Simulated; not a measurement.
# Eu4Ge12, a composed functional: a self-consistent calculation at fixed positions

Program: an electronic-structure code (development build), plane waves with its own PAW datasets. The cell is a known structure type with other elements put in, then strained and with its atoms displaced. It was generated, and needn't be a real material.

## Input

Lengths are in Å, energies in eV and positions fractional. Keys for the starting density, mixing and convergence are left out.

```yaml
crystal:
  lattice:
    - [0.032578, 7.697439, 0.02914]
    - [7.641555, 0.032578, -0.036106]
    - [3.865042, 3.842431, -5.927374]
  atoms:
    - { symbol: Eu, position: [0.825598, 0.823212, 0.327055] }
    - { symbol: Eu, position: [0.187298, 0.171207, 0.655518] }
    - { symbol: Eu, position: [0.750887, 0.251739, 0.494099] }
    - { symbol: Eu, position: [0.252932, 0.756494, 0.478822] }
    - { symbol: Ge, position: [0.325713, 0.987573, 0.027739] }
    - { symbol: Ge, position: [0.996192, 0.663779, 0.987267] }
    - { symbol: Ge, position: [0.670208, 0.01809, 0.989115] }
    - { symbol: Ge, position: [0.007463, 0.319726, 0.989285] }
    - { symbol: Ge, position: [0.219545, 0.59373, 0.214083] }
    - { symbol: Ge, position: [0.575121, 0.566252, 0.217933] }
    - { symbol: Ge, position: [0.596495, 0.21064, 0.187106] }
    - { symbol: Ge, position: [0.211112, 0.230013, 0.217653] }
    - { symbol: Ge, position: [0.789044, 0.777431, 0.770847] }
    - { symbol: Ge, position: [0.41637, 0.795471, 0.802573] }
    - { symbol: Ge, position: [0.428459, 0.411925, 0.804405] }
    - { symbol: Ge, position: [0.798003, 0.428603, 0.794568] }
kpoints:
  mp_grid: { grid: [3, 3, 3], shift: [0.5, 0.0, 0.5] }
magnetization:
  spin_polarized: false
scf:
  occupations: { method: fermi_dirac }
  lower_state_search: standard
hamiltonian:
  pseudopotentials: { kind: paw }
  xc: { exchange: r2scan, correlation: pbesol }
basis:
  ecutwfc: 500
```

## Result

- Free energy: -86840.1234 eV per cell, -5427.5077 eV per atom (its zero depends on the PAW datasets)
- Energy extrapolated to zero smearing: -86839.9035 eV per cell
- Valence electrons: 236
- k-points at the start of the run: 14
- Spin: not polarised

Electrons near each atom are the smooth valence density's integral over a sphere (radii in Å: Eu 1.40, Ge 1.40). The spheres may overlap, only waves up to 11 Å⁻¹ are summed, and the values aren't ionic charges.

| Atom | Electrons |
|---|---|
| Eu 1 | 14.65 |
| Eu 2 | 14.67 |
| Eu 3 | 14.70 |
| Eu 4 | 14.73 |
| Ge 5 | 13.12 |
| Ge 6 | 12.96 |
| Ge 7 | 13.06 |
| Ge 8 | 13.03 |
| Ge 9 | 13.07 |
| Ge 10 | 12.91 |
| Ge 11 | 13.12 |
| Ge 12 | 12.95 |
| Ge 13 | 12.95 |
| Ge 14 | 12.96 |
| Ge 15 | 12.92 |
| Ge 16 | 13.15 |

Long-wave Fourier components of the smooth valence density, as its integral over the cell times exp(-iG·r), in electrons:

| h k l | d, Å | Re | Im |
|---|---|---|---|
| 1 0 0 | 6.477 | -6.31 | -0.18 |
| 0 1 1 | 6.449 | -3.08 | -3.39 |
| 1 0 1 | 6.432 | -9.66 | 2.89 |
| 0 1 0 | 6.394 | -6.82 | -1.05 |
| 0 0 1 | 5.924 | 33.0 | -2.91 |
| 1 1 1 | 5.446 | -4.29 | -5.52 |
| 1 -1 0 | 5.400 | -10.6 | -2.97 |
| 1 -1 -1 | 4.015 | -13.2 | -1.02 |
| 1 1 2 | 4.012 | 0.01 | 3.31 |
| 1 1 0 | 4.006 | -5.50 | -0.87 |
| 1 -1 1 | 3.967 | -7.73 | 1.64 |
| 2 0 1 | 3.849 | 1.10 | 5.76 |
| 0 2 1 | 3.821 | -0.48 | 0.65 |
| 1 0 -1 | 3.525 | 4.41 | -1.29 |

This state isn't known to be the ground state.
